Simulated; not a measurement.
# Y3CaAl8Si8, a composed functional: a self-consistent calculation at fixed positions

Program: an electronic-structure code (development build), plane waves with its own PAW datasets. The cell is a crystal's, with a point defect. It was generated, and needn't be a real material.

## Input

Lengths are in Å, energies in eV and positions fractional. Keys for the starting density, mixing and convergence are left out.

```yaml
crystal:
  lattice:
    - [2.045472, 3.578309, -6.580002]
    - [-3.990697, 7.067244, -0.017302]
    - [2.22495, 3.650434, 6.676547]
  atoms:
    - { symbol: "Y", position: [0.997216, 0.997267, 0.005252] }
    - { symbol: "Y", position: [0.003971, 0.497874, 0.999909] }
    - { symbol: Ca, position: [0.507099, 0.999485, 0.507314] }
    - { symbol: "Y", position: [0.504598, 0.503285, 0.513768] }
    - { symbol: Al, position: [0.323898, 0.173499, 0.987407] }
    - { symbol: Al, position: [0.339364, 0.660981, 0.989803] }
    - { symbol: Al, position: [0.843006, 0.177695, 0.493161] }
    - { symbol: Al, position: [0.839312, 0.67907, 0.48206] }
    - { symbol: Al, position: [0.148984, 0.338619, 0.505535] }
    - { symbol: Al, position: [0.167437, 0.826589, 0.514636] }
    - { symbol: Al, position: [0.651997, 0.338664, 0.011289] }
    - { symbol: Al, position: [0.655294, 0.829037, 0.010307] }
    - { symbol: Si, position: [0.029133, 0.174783, 0.290291] }
    - { symbol: Si, position: [0.028407, 0.662966, 0.304057] }
    - { symbol: Si, position: [0.536315, 0.177472, 0.791185] }
    - { symbol: Si, position: [0.547263, 0.666289, 0.808087] }
    - { symbol: Si, position: [0.471692, 0.32596, 0.198919] }
    - { symbol: Si, position: [0.442442, 0.843713, 0.200227] }
    - { symbol: Si, position: [0.959416, 0.338587, 0.706382] }
    - { symbol: Si, position: [0.958904, 0.823069, 0.694369] }
kpoints:
  mp_grid: { grid: [3, 3, 3], shift: [0.0, 0.5, 0.0] }
magnetization:
  spin_polarized: false
scf:
  occupations: { method: cold, width: 0.0553 }
  lower_state_search: "off"
hamiltonian:
  pseudopotentials: { kind: paw }
  xc:
    exchange: { pbe: { weight: 1.0, kappa: 1.19, mu: 0.2026 } }
    correlation: pbesol
basis:
  ecutwfc: 420
```

## Result

- Free energy: -22778.6290 eV per cell, -1138.9314 eV per atom (its zero depends on the PAW datasets)
- Energy extrapolated to zero smearing: -22778.6282 eV per cell
- Valence electrons: 99
- k-points at the start of the run: 14
- Spin: not polarised

Electrons near each atom are the smooth valence density's integral over a sphere (radii in Å: Y 1.40, Ca 1.40, Al 1.40, Si 1.40). The spheres may overlap, only waves up to 11 Å⁻¹ are summed, and the values aren't ionic charges.

| Atom | Electrons |
|---|---|
| Y 1 | 8.93 |
| Y 2 | 8.95 |
| Ca 3 | 8.58 |
| Y 4 | 8.93 |
| Al 5 | 2.27 |
| Al 6 | 2.21 |
| Al 7 | 2.20 |
| Al 8 | 2.32 |
| Al 9 | 2.26 |
| Al 10 | 2.19 |
| Al 11 | 2.33 |
| Al 12 | 2.21 |
| Si 13 | 3.56 |
| Si 14 | 3.65 |
| Si 15 | 3.52 |
| Si 16 | 3.65 |
| Si 17 | 3.62 |
| Si 18 | 3.53 |
| Si 19 | 3.63 |
| Si 20 | 3.59 |

Long-wave Fourier components of the smooth valence density, as its integral over the cell times exp(-iG·r), in electrons:

| h k l | d, Å | Re | Im |
|---|---|---|---|
| 0 1 0 | 7.030 | -1.37 | 0.06 |
| 1 0 -1 | 6.626 | 24.1 | 0.56 |
| 0 0 1 | 6.454 | 0.71 | 0.82 |
| 0 1 1 | 6.315 | 0.18 | -1.67 |
| 1 0 0 | 6.298 | 0.80 | 0.82 |
| 1 1 0 | 6.262 | 0.19 | 0.03 |
| 1 1 -1 | 4.866 | 0.28 | -0.17 |
| 1 -1 -1 | 4.779 | 0.54 | -0.40 |
| 1 1 1 | 4.196 | 0.01 | -0.20 |
| 0 1 -1 | 3.971 | 0.06 | 0.43 |
| 1 -1 0 | 3.910 | -0.37 | 0.04 |
| 1 2 0 | 3.885 | -0.14 | 0.42 |
| 0 2 1 | 3.875 | 0.33 | 0.96 |
| 1 0 -2 | 3.825 | 0.13 | -1.26 |

This state isn't known to be the ground state.
